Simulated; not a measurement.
# Cl4Be2, a composed functional: a self-consistent calculation at fixed positions

Program: an electronic-structure code (development build), plane waves with its own PAW datasets. The cell is a known structure type with other elements put in, at an estimated volume. It was generated, and needn't be a real material.

## Input

Lengths are in Å, energies in eV and positions fractional. Keys for the starting density, mixing and convergence are left out.

```yaml
crystal:
  lattice:
    - [0.0, 0.0, 5.295424]
    - [5.320262, 0.0, 0.0]
    - [2.660131, 4.970132, -2.647712]
  atoms:
    - { symbol: Cl, position: [0.11501, 0.09919, 0.23002] }
    - { symbol: Cl, position: [0.88499, 0.90081, 0.76998] }
    - { symbol: Cl, position: [0.38499, 0.32921, 0.76998] }
    - { symbol: Cl, position: [0.61501, 0.67079, 0.23002] }
    - { symbol: Be, position: [0.25, 0.0, 0.0] }
    - { symbol: Be, position: [0.75, 0.0, 0.0] }
kpoints:
  mp_grid: { grid: [2, 2, 2], shift: [0, 0, 0] }
magnetization:
  spin_polarized: false
scf:
  occupations: { method: fermi_dirac }
hamiltonian:
  pseudopotentials: { kind: paw }
  xc:
    exchange: pbe
    correlation: pbe
    exx: { coeff: 0.211, omega: 0.291 }
basis:
  ecutwfc: 420
```

## Result

The hybrid ran on the mesh above. Its free energy and density were then corrected to a 4×4×4 mesh, by adding the change that a PBE run showed between the two meshes.

- Free energy: -4514.4788 eV per cell, -752.4131 eV per atom (its zero depends on the PAW datasets)
- Valence electrons: 32
- k-points at the start of the run: 5
- Spin: not polarised

Electrons near each atom are the smooth valence density's integral over a sphere (radii in Å: Cl 1.28, Be 1.31). The spheres may overlap, only waves up to 11 Å⁻¹ are summed, and the values aren't ionic charges.

| Atom | Electrons |
|---|---|
| Cl 1 | 6.28 |
| Cl 2 | 6.28 |
| Cl 3 | 6.28 |
| Cl 4 | 6.28 |
| Be 5 | 2.27 |
| Be 6 | 2.27 |

Long-wave Fourier components of the smooth valence density, as its integral over the cell times exp(-iG·r), in electrons:

| h k l | d, Å | Re | Im |
|---|---|---|---|
| 0 0 1 | 4.970 | 5.03 | 0.00 |
| 0 1 0 | 4.691 | 5.63 | 0.00 |
| 0 1 1 | 4.691 | 5.63 | 0.00 |
| 1 1 -1 | 2.995 | 13.5 | 0.00 |
| 1 -1 0 | 2.995 | 13.5 | 0.00 |
| 1 1 1 | 2.995 | -13.5 | 0.00 |
| 1 -1 -2 | 2.995 | -13.5 | 0.00 |
| 0 1 -1 | 2.813 | -0.96 | 0.00 |
| 0 1 2 | 2.813 | -0.96 | 0.00 |
| 0 2 1 | 2.660 | -9.51 | 0.00 |
| 2 0 -1 | 2.648 | 11.0 | 0.00 |
| 0 0 2 | 2.485 | -9.10 | 0.00 |
| 0 2 0 | 2.345 | -0.76 | 0.00 |
| 0 2 2 | 2.345 | -0.76 | 0.00 |

This state isn't known to be the ground state.
